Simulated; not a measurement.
# NiCr2S4, PBE +U: a self-consistent calculation at fixed positions

Program: an electronic-structure code (development build), plane waves with its own PAW datasets. The cell is strained, with displaced atoms. It was generated, and needn't be a real material.

## Input

Lengths are in Å, energies in eV and positions fractional. Keys for the starting density, mixing and convergence are left out.

```yaml
crystal:
  lattice:
    - [0.001538, 3.364717, -0.004561]
    - [6.049033, 0.002671, 0.129435]
    - [-3.041156, 1.688495, -5.757142]
  atoms:
    - { symbol: Ni, position: [0.484538, 0.497077, 0.996413] }
    - { symbol: Cr, position: [0.257548, 0.764557, 0.521312] }
    - { symbol: Cr, position: [0.736933, 0.23762, 0.487317] }
    - { symbol: S, position: [0.867667, 0.476675, 0.256279] }
    - { symbol: S, position: [0.127214, 0.515294, 0.743675] }
    - { symbol: S, position: [0.366407, 0.933264, 0.239361] }
    - { symbol: S, position: [0.594156, 0.057368, 0.753448] }
kpoints:
  mp_grid: { grid: [6, 4, 3], shift: [0.0, 0.5, 0.5] }
magnetization:
  spin_polarized: true
  magnetic_field: -5.17
scf:
  occupations: { method: fermi_dirac }
hamiltonian:
  pseudopotentials: { kind: paw }
  xc: pbe
  hubbard:
    projectors: all-electron-ortho-atomic
    sites:
      - { species: Cr, l: d, u_eff: 3.32 }
      - { species: Ni, l: d, u_eff: 2.78 }
basis:
  ecutwfc: 420
```

## Result

- Free energy: -16202.0218 eV per cell, -2314.5745 eV per atom (its zero depends on the PAW datasets)
- Energy extrapolated to zero smearing: -16202.0006 eV per cell
- Valence electrons: 70
- k-points at the start of the run: 36
- Spin: collinear
- Total spin moment of the cell: about -4.1 μB

Electrons near each atom are the smooth valence density's integral over a sphere (radii in Å: Ni 1.38, Cr 1.40, S 1.32). The spheres may overlap, only waves up to 11 Å⁻¹ are summed, and the values aren't ionic charges. The spin moments are the program's own, from other spheres that don't overlap.

| Atom | Electrons | Spin moment, μB |
|---|---|---|
| Ni 1 | 17.67 | 1.27 |
| Cr 2 | 13.36 | -2.81 |
| Cr 3 | 13.34 | -2.87 |
| S 4 | 5.46 | 0.21 |
| S 5 | 5.51 | 0.20 |
| S 6 | 5.39 | 0.25 |
| S 7 | 5.45 | 0.23 |

Long-wave Fourier components of the smooth valence density, as the integral over the cell of the density times exp(-iG·r), in electrons:

| h k l | d, Å | Re | Im |
|---|---|---|---|
| 0 0 1 | 5.689 | -7.84 | 1.02 |
| 0 1 -1 | 5.396 | -17.4 | 0.09 |
| 0 1 0 | 5.287 | -14.7 | -0.29 |
| 0 1 -2 | 3.249 | -16.3 | 0.50 |
| 1 0 1 | 3.229 | -10.4 | -2.24 |
| 1 0 0 | 3.224 | -15.5 | -1.86 |
| 0 1 1 | 3.178 | -15.6 | -0.33 |
| 0 2 -1 | 3.024 | 27.3 | 0.22 |
| 1 1 0 | 2.942 | 26.3 | 1.28 |
| 1 -1 1 | 2.939 | 26.8 | 1.12 |
| 0 0 2 | 2.844 | 21.3 | -0.59 |
| 0 2 -2 | 2.698 | -11.8 | -1.06 |
| 0 2 0 | 2.644 | 2.74 | 1.08 |
| 1 -1 2 | 2.627 | 2.85 | 2.57 |

This state isn't known to be the ground state.
